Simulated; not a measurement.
# SmYO4, a composed functional +U: a self-consistent calculation at fixed positions

Program: an electronic-structure code (development build), plane waves with its own PAW datasets. The cell is a known structure type with other elements put in, at an estimated volume. It was generated, and needn't be a real material.

## Input

Lengths are in Å, energies in eV and positions fractional. Keys for the starting density, mixing and convergence are left out.

```yaml
crystal:
  lattice:
    - [2.70765961, 2.90356833, 0.0]
    - [2.70765961, -2.90356833, 0.0]
    - [0.0, 0.0, -5.6906214]
  atoms:
    - { symbol: Sm, position: [0.0, 0.0, 0.0] }
    - { symbol: "Y", position: [0.5, 0.5, 0.5] }
    - { symbol: O, position: [0.5, 0.0, 0.75] }
    - { symbol: O, position: [0.0, 0.5, 0.25] }
    - { symbol: O, position: [0.5, 0.0, 0.25] }
    - { symbol: O, position: [0.0, 0.5, 0.75] }
kpoints:
  mp_grid: { grid: [5, 5, 3], shift: [0.5, 0.5, 0.0] }
magnetization:
  spin_polarized: false
scf:
  occupations: { method: gaussian, width: 0.0521 }
hamiltonian:
  pseudopotentials: { kind: paw }
  xc: { exchange: { rpw86: 0.38, slater: 0.62 }, correlation: vwn5 }
  hubbard:
    projectors: all-electron-ortho-atomic
    sites: [{ species: Sm, l: f, u_eff: 6.07 }]
basis:
  ecutwfc: 420
```

## Result

- Free energy: -14250.3079 eV per cell, -2375.0513 eV per atom (its zero depends on the PAW datasets)
- Energy extrapolated to zero smearing: -14250.3031 eV per cell
- Valence electrons: 51
- k-points at the start of the run: 38 (the crystal's symmetry wasn't imposed)
- Spin: not polarised

Electrons near each atom are the smooth valence density's integral over a sphere (radii in Å: Sm 1.40, Y 1.40, O 0.95). The spheres may overlap, only waves up to 11 Å⁻¹ are summed, and the values aren't ionic charges.

| Atom | Electrons |
|---|---|
| Sm 1 | 13.53 |
| Y 2 | 8.77 |
| O 3 | 5.55 |
| O 4 | 5.55 |
| O 5 | 5.55 |
| O 6 | 5.55 |

Eigenvalues of the Hubbard occupation matrices (for one spin):

- Sm 1 4f: 0.01 0.01 0.01 0.02 0.52 0.99 0.99

Long-wave Fourier components of the smooth valence density, as its integral over the cell times exp(-iG·r), in electrons:

| h k l | d, Å | Re | Im |
|---|---|---|---|
| 0 0 1 | 5.691 | 4.42 | 0.00 |
| 0 1 0 | 3.961 | 3.88 | 0.00 |
| 1 0 0 | 3.961 | 3.88 | 0.00 |
| 0 1 1 | 3.251 | 14.9 | 0.00 |
| 0 1 -1 | 3.251 | 14.9 | 0.00 |
| 1 0 1 | 3.251 | 14.9 | 0.00 |
| 1 0 -1 | 3.251 | 14.9 | 0.00 |
| 1 -1 0 | 2.904 | -4.29 | 0.00 |
| 0 0 2 | 2.845 | -4.36 | 0.00 |
| 1 1 0 | 2.708 | -4.44 | 0.00 |
| 1 -1 1 | 2.586 | 2.93 | 0.00 |
| 1 -1 -1 | 2.586 | 2.93 | 0.00 |
| 1 1 1 | 2.445 | 2.76 | 0.00 |
| 1 1 -1 | 2.445 | 2.76 | 0.00 |

This state isn't known to be the ground state.
